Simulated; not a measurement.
# B4Ni2Se8, a composed functional: a self-consistent calculation at fixed positions

Program: an electronic-structure code (development build), plane waves with its own PAW datasets. The cell is a known structure type with other elements put in, then strained and with its atoms displaced. It was generated, and needn't be a real material.

## Input

Lengths are in Å, energies in eV and positions fractional. Keys for the starting density, mixing and convergence are left out.

```yaml
crystal:
  lattice:
    - [0.094381, 5.040866, 5.026084]
    - [5.138653, 0.044664, 5.075801]
    - [5.150463, 5.102393, 0.032854]
  atoms:
    - { symbol: B, position: [0.647505, 0.609551, 0.620903] }
    - { symbol: B, position: [0.139032, 0.622421, 0.630972] }
    - { symbol: B, position: [0.627796, 0.627424, 0.114995] }
    - { symbol: B, position: [0.646266, 0.102787, 0.638146] }
    - { symbol: Ni, position: [0.013283, 0.988087, 0.996814] }
    - { symbol: Ni, position: [0.257132, 0.246342, 0.2543] }
    - { symbol: Se, position: [0.405225, 0.387424, 0.375941] }
    - { symbol: Se, position: [0.397166, 0.863136, 0.86776] }
    - { symbol: Se, position: [0.395593, 0.380651, 0.838923] }
    - { symbol: Se, position: [0.867641, 0.405078, 0.863211] }
    - { symbol: Se, position: [0.853162, 0.376157, 0.383432] }
    - { symbol: Se, position: [0.880111, 0.851065, 0.874447] }
    - { symbol: Se, position: [0.384785, 0.842865, 0.388743] }
    - { symbol: Se, position: [0.874889, 0.875712, 0.384373] }
kpoints:
  mp_grid: { grid: [3, 3, 3], shift: [0.0, 0.0, 0.0] }
magnetization:
  spin_polarized: false
scf:
  occupations: { method: tetrahedron }
  lower_state_search: "off"
hamiltonian:
  pseudopotentials: { kind: paw }
  xc:
    exchange: { pbe: { weight: 1.0, kappa: 1.081, mu: 0.1449 } }
    correlation: pbe
basis:
  ecutwfc: 420
```

## Result

- Free energy: -55675.5854 eV per cell, -3976.8275 eV per atom (its zero depends on the PAW datasets)
- Valence electrons: 176
- k-points at the start of the run: 14
- Spin: not polarised

Electrons near each atom are the smooth valence density's integral over a sphere (radii in Å: B 1.15, Ni 1.38, Se 1.40). The spheres may overlap, only waves up to 11 Å⁻¹ are summed, and the values aren't ionic charges.

| Atom | Electrons |
|---|---|
| B 1 | 2.26 |
| B 2 | 2.28 |
| B 3 | 2.31 |
| B 4 | 2.26 |
| Ni 5 | 17.87 |
| Ni 6 | 17.61 |
| Se 7 | 14.91 |
| Se 8 | 14.99 |
| Se 9 | 14.93 |
| Se 10 | 14.91 |
| Se 11 | 14.94 |
| Se 12 | 14.97 |
| Se 13 | 14.92 |
| Se 14 | 14.92 |

Long-wave Fourier components of the smooth valence density, as its integral over the cell times exp(-iG·r), in electrons:

| h k l | d, Å | Re | Im |
|---|---|---|---|
| 1 1 1 | 5.908 | 6.18 | 6.52 |
| 0 0 1 | 5.858 | 7.25 | -7.35 |
| 0 1 0 | 5.840 | 6.19 | -4.72 |
| 1 0 0 | 5.764 | 6.35 | -7.33 |
| 0 1 1 | 5.096 | -0.10 | 1.73 |
| 1 0 1 | 5.048 | 3.27 | -0.15 |
| 1 1 0 | 5.034 | 5.12 | -0.14 |
| 1 1 2 | 3.625 | 30.4 | -1.18 |
| 1 2 1 | 3.611 | 31.1 | 2.48 |
| 0 1 -1 | 3.571 | 30.3 | 5.45 |
| 2 1 1 | 3.558 | 30.7 | -0.44 |
| 1 0 -1 | 3.552 | 30.0 | -1.16 |
| 1 -1 0 | 3.550 | 29.7 | -6.48 |
| 1 2 2 | 3.098 | 13.2 | -12.8 |

This state isn't known to be the ground state.
